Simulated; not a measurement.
# P2Sr2Ag2, PBE: a self-consistent calculation at fixed positions

Program: an electronic-structure code (development build), plane waves with its own PAW datasets. The cell is strained, with displaced atoms. It was generated, and needn't be a real material.

## Input

Lengths are in Å, energies in eV and positions fractional. Keys for the starting density, mixing and convergence are left out.

```yaml
crystal:
  lattice:
    - [4.325751, -0.04456, 0.065641]
    - [-2.201466, 3.858145, -0.023376]
    - [0.122527, 0.020356, 8.02657]
  atoms:
    - { symbol: P, position: [0.336495, 0.636705, 0.257907] }
    - { symbol: P, position: [0.751805, 0.302365, 0.745148] }
    - { symbol: Sr, position: [0.996048, 0.955204, 0.015916] }
    - { symbol: Sr, position: [0.030968, 0.98058, 0.522212] }
    - { symbol: Ag, position: [0.35952, 0.676398, 0.757467] }
    - { symbol: Ag, position: [0.599884, 0.282749, 0.279934] }
kpoints:
  mp_grid: { grid: [5, 5, 3], shift: [0.0, 0.5, 0.5] }
magnetization:
  spin_polarized: false
scf:
  occupations: { method: fermi_dirac }
  lower_state_search: "off"
hamiltonian:
  pseudopotentials: { kind: paw }
  xc: pbe
basis:
  ecutwfc: 420
```

## Result

- Free energy: -23784.7473 eV per cell, -3964.1246 eV per atom (its zero depends on the PAW datasets)
- Energy extrapolated to zero smearing: -23784.7462 eV per cell
- Valence electrons: 68
- k-points at the start of the run: 38
- Spin: not polarised

Electrons near each atom are the smooth valence density's integral over a sphere (radii in Å: P 1.39, Sr 1.40, Ag 1.40). The spheres may overlap, only waves up to 11 Å⁻¹ are summed, and the values aren't ionic charges.

| Atom | Electrons |
|---|---|
| P 1 | 4.60 |
| P 2 | 4.71 |
| Sr 3 | 8.06 |
| Sr 4 | 8.13 |
| Ag 5 | 18.32 |
| Ag 6 | 18.27 |

Long-wave Fourier components of the smooth valence density, as the integral over the cell of the density times exp(-iG·r), in electrons:

| h k l | d, Å | Re | Im |
|---|---|---|---|
| 0 0 1 | 8.024 | -2.83 | 0.63 |
| 0 0 2 | 4.012 | -22.6 | 4.05 |
| 0 1 0 | 3.835 | -0.65 | 0.60 |
| 1 -1 0 | 3.800 | -4.10 | -1.55 |
| 1 0 0 | 3.734 | -10.7 | -3.26 |
| 0 1 1 | 3.468 | -21.3 | 1.59 |
| 1 -1 1 | 3.467 | -20.9 | 1.76 |
| 0 1 -1 | 3.453 | 21.7 | 6.32 |
| 1 0 1 | 3.424 | 16.1 | 2.85 |
| 1 -1 -1 | 3.403 | 22.7 | 4.54 |
| 1 0 -1 | 3.348 | -12.4 | -4.42 |
| 1 -1 2 | 2.793 | 21.4 | -8.09 |
| 0 1 2 | 2.780 | 20.4 | -1.23 |
| 1 0 2 | 2.774 | 23.6 | -4.54 |

This state isn't known to be the ground state.
